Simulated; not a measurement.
# PdMn3N, a composed functional: a self-consistent calculation at fixed positions

Program: an electronic-structure code (development build), plane waves with its own PAW datasets. The cell is strained, with displaced atoms. It was generated, and needn't be a real material.

## Input

Lengths are in Å, energies in eV and positions fractional. Keys for the starting density, mixing and convergence are left out.

```yaml
crystal:
  lattice:
    - [3.963454, 0.106972, -0.034043]
    - [0.106972, 3.909489, 0.043801]
    - [-0.034043, 0.043801, 3.970372]
  atoms:
    - { symbol: Pd, position: [0.016259, 0.0351, 0.062224], spin: 1.0 }
    - { symbol: Mn, position: [0.029616, 0.537675, 0.474141], spin: 4.5 }
    - { symbol: Mn, position: [0.493473, 0.954908, 0.522057], spin: 4.5 }
    - { symbol: Mn, position: [0.451687, 0.422516, 0.013879], spin: 4.5 }
    - { symbol: "N", position: [0.508116, 0.538531, 0.485476], spin: 0.0 }
kpoints:
  mp_grid: { grid: [3, 3, 3], shift: [0, 0, 0] }
magnetization:
  spin_polarized: true
scf:
  occupations: { method: fermi_dirac }
hamiltonian:
  pseudopotentials: { kind: paw }
  xc:
    exchange: pbe
    correlation: pbe
    exx: { coeff: 0.119, omega: 0.188 }
basis:
  ecutwfc: 420
```

## Result

The hybrid ran on the mesh above. Its free energy and density were then corrected to a 5×5×5 mesh, by adding the change that a PBE run showed between the two meshes.

- Free energy: -19052.6921 eV per cell, -3810.5384 eV per atom (its zero depends on the PAW datasets)
- Valence electrons: 68
- k-points at the start of the run: 14
- Spin: collinear
- Total spin moment of the cell: about 3.9 μB

Electrons near each atom are the smooth valence density's integral over a sphere (radii in Å: Pd 1.40, Mn 1.40, N 1.02). The spheres may overlap, only waves up to 11 Å⁻¹ are summed, and the values aren't ionic charges. The spin moments are the program's own, from other spheres that don't overlap.

| Atom | Electrons | Spin moment, μB |
|---|---|---|
| Pd 1 | 17.57 | 0.20 |
| Mn 2 | 14.91 | 3.07 |
| Mn 3 | 15.35 | -2.58 |
| Mn 4 | 14.81 | 3.20 |
| N 5 | 5.36 | -0.04 |

Long-wave Fourier components of the smooth valence density, as its integral over the cell times exp(-iG·r), in electrons:

| h k l | d, Å | Re | Im |
|---|---|---|---|
| 0 0 1 | 3.969 | -2.77 | -7.04 |
| 1 0 0 | 3.959 | -1.65 | -7.51 |
| 0 1 0 | 3.904 | -0.96 | -1.51 |
| 1 1 0 | 2.859 | 2.11 | 3.52 |
| 1 0 -1 | 2.829 | 5.05 | 4.09 |
| 0 1 1 | 2.816 | 3.10 | -13.0 |
| 1 0 1 | 2.778 | 3.09 | -7.89 |
| 0 1 -1 | 2.752 | 5.51 | -12.4 |
| 1 -1 0 | 2.707 | 4.07 | 1.95 |
| 1 1 1 | 2.324 | 27.6 | -0.42 |
| 1 1 -1 | 2.316 | 26.8 | 7.31 |
| 1 -1 -1 | 2.266 | 30.2 | 1.35 |
| 1 -1 1 | 2.208 | 29.4 | -6.54 |
| 0 0 2 | 1.985 | 28.8 | -5.73 |

This state isn't known to be the ground state.
